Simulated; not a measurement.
# F6MgPd, HSE06: a self-consistent calculation at fixed positions

Program: an electronic-structure code (development build), plane waves with its own PAW datasets. The cell matches entry 1537398 of the Crystallography Open Database, at 0.980 times its volume per atom.

## Input

Lengths are in Å, energies in eV and positions fractional. Keys for the starting density, mixing and convergence are left out.

```yaml
crystal:
  lattice:
    - [2.472845, 4.283087, 0.0]
    - [-2.472845, 4.283087, 0.0]
    - [0.0, -2.855391, 4.462373]
  atoms:
    - { symbol: F, position: [0.244, 0.624, 0.775] }
    - { symbol: F, position: [0.907, 0.244, 0.775] }
    - { symbol: F, position: [0.624, 0.907, 0.775] }
    - { symbol: F, position: [0.756, 0.376, 0.225] }
    - { symbol: F, position: [0.093, 0.756, 0.225] }
    - { symbol: F, position: [0.376, 0.093, 0.225] }
    - { symbol: Mg, position: [0.5, 0.5, 0.5] }
    - { symbol: Pd, position: [0.0, 0.0, 0.0] }
kpoints:
  mp_grid: { grid: [3, 3, 2], shift: [0, 0, 0] }
magnetization:
  spin_polarized: false
scf:
  occupations: { method: fermi_dirac }
hamiltonian:
  pseudopotentials: { kind: paw }
  xc: hse06
basis:
  ecutwfc: 420
```

## Result

The hybrid ran on the mesh above. Its free energy and density were then corrected to a 5×5×4 mesh, by adding the change that a PBE run showed between the two meshes.

- Free energy: -13748.1615 eV per cell, -1718.5202 eV per atom (its zero depends on the PAW datasets)
- Valence electrons: 70
- k-points at the start of the run: 10
- Spin: not polarised

Electrons near each atom are the smooth valence density's integral over a sphere (radii in Å: F 0.96, Mg 1.40, Pd 1.40). The spheres may overlap, only waves up to 11 Å⁻¹ are summed, and the values aren't ionic charges.

| Atom | Electrons |
|---|---|
| F 1 | 6.81 |
| F 2 | 6.81 |
| F 3 | 6.81 |
| F 4 | 6.81 |
| F 5 | 6.81 |
| F 6 | 6.81 |
| Mg 7 | 9.37 |
| Pd 8 | 18.98 |

Long-wave Fourier components of the smooth valence density, as its integral over the cell times exp(-iG·r), in electrons:

| h k l | d, Å | Re | Im |
|---|---|---|---|
| 0 0 1 | 4.462 | 12.0 | 0.00 |
| 0 1 0 | 4.079 | 7.67 | 0.00 |
| 1 0 0 | 4.079 | 7.67 | 0.00 |
| 1 1 -1 | 4.079 | 7.67 | 0.00 |
| 0 1 -1 | 3.608 | 23.4 | 0.00 |
| 1 0 -1 | 3.608 | 23.4 | 0.00 |
| 1 1 0 | 3.608 | 23.4 | 0.00 |
| 0 1 1 | 2.637 | 14.4 | 0.00 |
| 1 1 -2 | 2.637 | 14.4 | 0.00 |
| 1 0 1 | 2.637 | 14.4 | 0.00 |
| 1 2 -1 | 2.473 | 1.94 | 0.00 |
| 1 -1 0 | 2.473 | 1.94 | 0.00 |
| 2 1 -1 | 2.473 | 1.94 | 0.00 |
| 0 1 -2 | 2.270 | 1.76 | 0.00 |

This state isn't known to be the ground state.
